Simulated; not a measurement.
# NaBr, a composed functional: a self-consistent calculation at fixed positions

Program: an electronic-structure code (development build), plane waves with its own PAW datasets. The cell matches entry 9007468 of the Crystallography Open Database, at 1.028 times its volume per atom.

## Input

Lengths are in Å, energies in eV and positions fractional. Keys for the starting density, mixing and convergence are left out.

```yaml
crystal:
  lattice:
    - [0.0, 3.04701871, 3.04701871]
    - [3.04701871, 0.0, 3.04701871]
    - [3.04701871, 3.04701871, 0.0]
  atoms:
    - { symbol: Na, position: [0.0, 0.0, 0.0] }
    - { symbol: Br, position: [0.5, 0.5, 0.5] }
kpoints:
  mp_grid: { grid: [5, 5, 5], shift: [0.0, 0.0, 0.0] }
magnetization:
  spin_polarized: false
scf:
  occupations: { method: gaussian, width: 0.0394 }
  lower_state_search: "off"
hamiltonian:
  pseudopotentials: { kind: paw }
  xc:
    exchange: { pbe: { weight: 1.0, kappa: 0.518, mu: 0.1787 } }
    correlation: lda
basis:
  ecutwfc: 420
```

## Result

- Free energy: -4290.8751 eV per cell, -2145.4375 eV per atom (its zero depends on the PAW datasets)
- Energy extrapolated to zero smearing: -4290.8751 eV per cell
- Valence electrons: 16
- k-points at the start of the run: 10
- Spin: not polarised

Electrons near each atom are the smooth valence density's integral over a sphere (radii in Å: Na 1.40, Br 1.40). The spheres may overlap, only waves up to 11 Å⁻¹ are summed, and the values aren't ionic charges.

| Atom | Electrons |
|---|---|
| Na 1 | 8.19 |
| Br 2 | 6.12 |

Long-wave Fourier components of the smooth valence density, as its integral over the cell times exp(-iG·r), in electrons:

| h k l | d, Å | Re | Im |
|---|---|---|---|
| 0 0 1 | 3.518 | 3.27 | 0.00 |
| 0 1 0 | 3.518 | 3.27 | 0.00 |
| 1 0 0 | 3.518 | 3.27 | 0.00 |
| 1 1 1 | 3.518 | 3.27 | 0.00 |
| 0 1 1 | 3.047 | 9.67 | 0.00 |
| 1 0 1 | 3.047 | 9.67 | 0.00 |
| 1 1 0 | 3.047 | 9.67 | 0.00 |
| 0 1 -1 | 2.155 | 6.71 | 0.00 |
| 1 0 -1 | 2.155 | 6.71 | 0.00 |
| 1 1 2 | 2.155 | 6.71 | 0.00 |
| 1 2 1 | 2.155 | 6.71 | 0.00 |
| 1 -1 0 | 2.155 | 6.71 | 0.00 |
| 2 1 1 | 2.155 | 6.71 | 0.00 |
| 0 1 2 | 1.837 | 4.58 | 0.00 |

This state isn't known to be the ground state.
